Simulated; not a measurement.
# F8O4Tm2Rb2, a composed functional: a self-consistent calculation at fixed positions

Program: an electronic-structure code (development build), plane waves with its own PAW datasets. The cell is a stack of two films. It was generated, and needn't be a real material.

## Input

Lengths are in Å, energies in eV and positions fractional. Keys for the starting density, mixing and convergence are left out.

```yaml
crystal:
  lattice:
    - [3.310324, 0.000161, 0.002278]
    - [-0.958465, 6.96338, -0.002034]
    - [0.008279, -0.00238, 12.00069]
  atoms:
    - { symbol: F, position: [0.489033, 0.387737, 0.113944] }
    - { symbol: F, position: [0.935478, 0.268224, 0.342609] }
    - { symbol: F, position: [0.992228, 0.063669, 0.142047] }
    - { symbol: F, position: [0.506251, 0.935493, 0.384267] }
    - { symbol: F, position: [0.601993, 0.560946, 0.121029] }
    - { symbol: F, position: [0.013844, 0.466275, 0.320337] }
    - { symbol: F, position: [0.042201, 0.869397, 0.089747] }
    - { symbol: F, position: [0.500668, 0.782643, 0.316636] }
    - { symbol: O, position: [0.474806, 0.446137, 0.509211] }
    - { symbol: O, position: [0.85122, 0.355837, 0.746491] }
    - { symbol: O, position: [0.232497, 0.048154, 0.636169] }
    - { symbol: O, position: [0.726963, 0.978828, 0.878257] }
    - { symbol: Tm, position: [0.825796, 0.234971, 0.564143] }
    - { symbol: Tm, position: [0.359185, 0.169303, 0.809578] }
    - { symbol: Rb, position: [0.506265, 0.694896, 0.686289] }
    - { symbol: Rb, position: [0.99576, 0.642871, 0.92459] }
kpoints:
  mp_grid: { grid: [6, 3, 2], shift: [0.0, 0.5, 0.0] }
magnetization:
  spin_polarized: false
scf:
  occupations: { method: gaussian, width: 0.0533 }
  lower_state_search: "off"
hamiltonian:
  pseudopotentials: { kind: paw }
  xc:
    exchange: { pbe: { weight: 1.0, kappa: 1.289, mu: 0.2067 } }
    correlation: pbe
basis:
  ecutwfc: 420
```

## Result

- Free energy: -41056.6559 eV per cell, -2566.0410 eV per atom (its zero depends on the PAW datasets)
- Energy extrapolated to zero smearing: -41056.6244 eV per cell
- Valence electrons: 144
- k-points at the start of the run: 20
- Spin: not polarised

Electrons near each atom are the smooth valence density's integral over a sphere (radii in Å: F 0.96, O 0.95, Tm 1.40, Rb 1.40). The spheres may overlap, only waves up to 11 Å⁻¹ are summed, and the values aren't ionic charges.

| Atom | Electrons |
|---|---|
| F 1 | 7.07 |
| F 2 | 6.66 |
| F 3 | 6.53 |
| F 4 | 6.76 |
| F 5 | 7.09 |
| F 6 | 6.63 |
| F 7 | 6.59 |
| F 8 | 6.73 |
| O 9 | 5.52 |
| O 10 | 5.66 |
| O 11 | 5.63 |
| O 12 | 5.58 |
| Tm 13 | 21.00 |
| Tm 14 | 21.14 |
| Rb 15 | 7.51 |
| Rb 16 | 7.52 |

Long-wave Fourier components of the smooth valence density, as its integral over the cell times exp(-iG·r), in electrons:

| h k l | d, Å | Re | Im |
|---|---|---|---|
| 0 0 1 | 12.001 | -8.19 | 14.8 |
| 0 1 0 | 6.963 | 7.09 | -32.1 |
| 0 1 -1 | 6.024 | -18.8 | 7.38 |
| 0 1 1 | 6.022 | 24.4 | 30.3 |
| 0 0 2 | 6.000 | -10.1 | -4.07 |
| 0 1 -2 | 4.546 | 0.14 | -4.13 |
| 0 1 2 | 4.545 | -9.96 | 8.69 |
| 0 0 3 | 4.000 | -13.0 | -5.84 |
| 0 2 0 | 3.482 | -12.1 | -5.98 |
| 0 1 -3 | 3.469 | -11.3 | 25.5 |
| 0 1 3 | 3.468 | -1.14 | 26.2 |
| 0 2 -1 | 3.344 | -9.08 | 9.44 |
| 0 2 1 | 3.344 | 39.1 | -24.8 |
| 1 0 0 | 3.279 | -4.33 | 9.00 |

This state isn't known to be the ground state.
